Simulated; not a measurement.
# Sc2SiF6, r2SCAN: a self-consistent calculation at fixed positions

Program: an electronic-structure code (development build), plane waves with its own PAW datasets. The cell is a known structure type with other elements put in, at an estimated volume. It was generated, and needn't be a real material.

## Input

Lengths are in Å, energies in eV and positions fractional. Keys for the starting density, mixing and convergence are left out.

```yaml
crystal:
  lattice:
    - [0.0, 3.748119, 3.748119]
    - [3.748119, 0.0, 3.748119]
    - [3.748119, 3.748119, 0.0]
  atoms:
    - { symbol: Sc, position: [0.25, 0.25, 0.25] }
    - { symbol: Sc, position: [0.75, 0.75, 0.75] }
    - { symbol: Si, position: [0.0, 0.0, 0.0] }
    - { symbol: F, position: [0.794, 0.206, 0.206] }
    - { symbol: F, position: [0.206, 0.794, 0.206] }
    - { symbol: F, position: [0.206, 0.794, 0.794] }
    - { symbol: F, position: [0.794, 0.206, 0.794] }
    - { symbol: F, position: [0.206, 0.206, 0.794] }
    - { symbol: F, position: [0.794, 0.794, 0.206] }
kpoints:
  mp_grid: { grid: [4, 4, 4], shift: [0.0, 0.0, 0.0] }
magnetization:
  spin_polarized: false
scf:
  occupations: { method: fermi_dirac }
  lower_state_search: "off"
hamiltonian:
  pseudopotentials: { kind: paw }
  xc: r2scan
basis:
  ecutwfc: 500
```

## Result

- Free energy: -9779.8162 eV per cell, -1086.6462 eV per atom (its zero depends on the PAW datasets)
- Energy extrapolated to zero smearing: -9779.6934 eV per cell
- Valence electrons: 68
- k-points at the start of the run: 8
- Spin: not polarised

Electrons near each atom are the smooth valence density's integral over a sphere (radii in Å: Sc 1.40, Si 1.40, F 0.96). The spheres may overlap, only waves up to 11 Å⁻¹ are summed, and the values aren't ionic charges.

| Atom | Electrons |
|---|---|
| Sc 1 | 9.51 |
| Sc 2 | 9.51 |
| Si 3 | 13.08 |
| F 4 | 6.95 |
| F 5 | 6.95 |
| F 6 | 6.95 |
| F 7 | 6.95 |
| F 8 | 6.95 |
| F 9 | 6.95 |

Long-wave Fourier components of the smooth valence density, as its integral over the cell times exp(-iG·r), in electrons:

| h k l | d, Å | Re | Im |
|---|---|---|---|
| 0 0 1 | 4.328 | 12.1 | 0.00 |
| 0 1 0 | 4.328 | 12.1 | 0.00 |
| 1 0 0 | 4.328 | 12.1 | 0.00 |
| 1 1 1 | 4.328 | 12.1 | 0.00 |
| 0 1 1 | 3.748 | 0.22 | 0.00 |
| 1 0 1 | 3.748 | 0.22 | 0.00 |
| 1 1 0 | 3.748 | 0.22 | 0.00 |
| 0 1 -1 | 2.650 | 5.03 | 0.00 |
| 1 0 -1 | 2.650 | 5.03 | 0.00 |
| 1 1 2 | 2.650 | 5.03 | 0.00 |
| 1 -1 0 | 2.650 | 5.03 | 0.00 |
| 1 2 1 | 2.650 | 5.03 | 0.00 |
| 2 1 1 | 2.650 | 5.03 | 0.00 |
| 0 1 2 | 2.260 | -1.44 | 0.00 |

This state isn't known to be the ground state.
